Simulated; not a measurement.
# Ge2Mn4O8, r2SCAN: a self-consistent calculation at fixed positions

Program: an electronic-structure code (development build), plane waves with its own PAW datasets. The cell is a crystal's, with a point defect. It was generated, and needn't be a real material. It carries a charge of -1 e.

## Input

Lengths are in Å, energies in eV and positions fractional. Keys for the starting density, mixing and convergence are left out.

```yaml
crystal:
  lattice:
    - [5.113572, -0.043585, -0.004149]
    - [-0.076816, 9.252841, 0.121664]
    - [-0.002329, 0.038753, 2.915201]
  atoms:
    - { symbol: Ge, position: [0.047787, 0.332304, 0.509716] }
    - { symbol: Mn, position: [0.966685, 0.700317, 0.537498] }
    - { symbol: Mn, position: [0.572536, 0.172068, 0.492467] }
    - { symbol: Mn, position: [0.461767, 0.821672, 0.43282] }
    - { symbol: Ge, position: [0.024117, 0.973273, 0.052299] }
    - { symbol: Mn, position: [0.488646, 0.494053, 0.015439] }
    - { symbol: O, position: [0.231368, 0.055968, 0.495165] }
    - { symbol: O, position: [0.798559, 0.963299, 0.44454] }
    - { symbol: O, position: [0.745542, 0.462415, 0.549603] }
    - { symbol: O, position: [0.251941, 0.522867, 0.460313] }
    - { symbol: O, position: [0.393818, 0.304779, 0.964507] }
    - { symbol: O, position: [0.641185, 0.67415, 0.048338] }
    - { symbol: O, position: [0.875206, 0.188766, 0.953135] }
    - { symbol: O, position: [0.108626, 0.822552, 0.04101] }
kpoints:
  mp_grid: { grid: [4, 2, 6], shift: [0.5, 0.0, 0.0] }
magnetization:
  spin_polarized: false
scf:
  occupations: { method: fermi_dirac }
  lower_state_search: "off"
hamiltonian:
  pseudopotentials: { kind: paw }
  xc: r2scan
total_charge: -1
basis:
  ecutwfc: 500
```

## Result

- Free energy: -28744.1525 eV per cell, -2053.1537 eV per atom (its zero depends on the PAW datasets)
- Energy extrapolated to zero smearing: -28743.9188 eV per cell
- Valence electrons: 137
- k-points at the start of the run: 24
- Spin: not polarised

Electrons near each atom are the smooth valence density's integral over a sphere (radii in Å: Ge 1.40, Mn 1.40, O 0.95). The spheres may overlap, only waves up to 11 Å⁻¹ are summed, and the values aren't ionic charges.

| Atom | Electrons |
|---|---|
| Ge 1 | 13.24 |
| Mn 2 | 14.70 |
| Mn 3 | 14.64 |
| Mn 4 | 14.48 |
| Ge 5 | 16.38 |
| Mn 6 | 16.22 |
| O 7 | 5.81 |
| O 8 | 5.97 |
| O 9 | 5.76 |
| O 10 | 5.79 |
| O 11 | 5.75 |
| O 12 | 5.74 |
| O 13 | 5.74 |
| O 14 | 6.22 |

Long-wave Fourier components of the smooth valence density, as the integral over the cell of the density times exp(-iG·r), in electrons:

| h k l | d, Å | Re | Im |
|---|---|---|---|
| 0 1 0 | 9.249 | 0.53 | 2.32 |
| 1 0 0 | 5.113 | 0.97 | 0.14 |
| 0 2 0 | 4.625 | -3.17 | 6.05 |
| 1 -1 0 | 4.507 | 11.2 | -4.15 |
| 1 1 0 | 4.443 | 13.3 | 5.25 |
| 1 -2 0 | 3.459 | -13.3 | -9.07 |
| 1 2 0 | 3.401 | 9.91 | 1.25 |
| 0 3 0 | 3.083 | -6.63 | -3.34 |
| 0 0 1 | 2.914 | -20.0 | -7.40 |
| 0 1 1 | 2.801 | 4.69 | -5.54 |
| 0 1 -1 | 2.759 | -8.98 | 7.37 |
| 1 -3 0 | 2.660 | 41.9 | -1.82 |
| 1 3 0 | 2.621 | 40.1 | -0.25 |
| 2 0 0 | 2.557 | 33.3 | -4.32 |

This state isn't known to be the ground state. Spin polarisation was switched off, and a magnetic state may lie much lower.
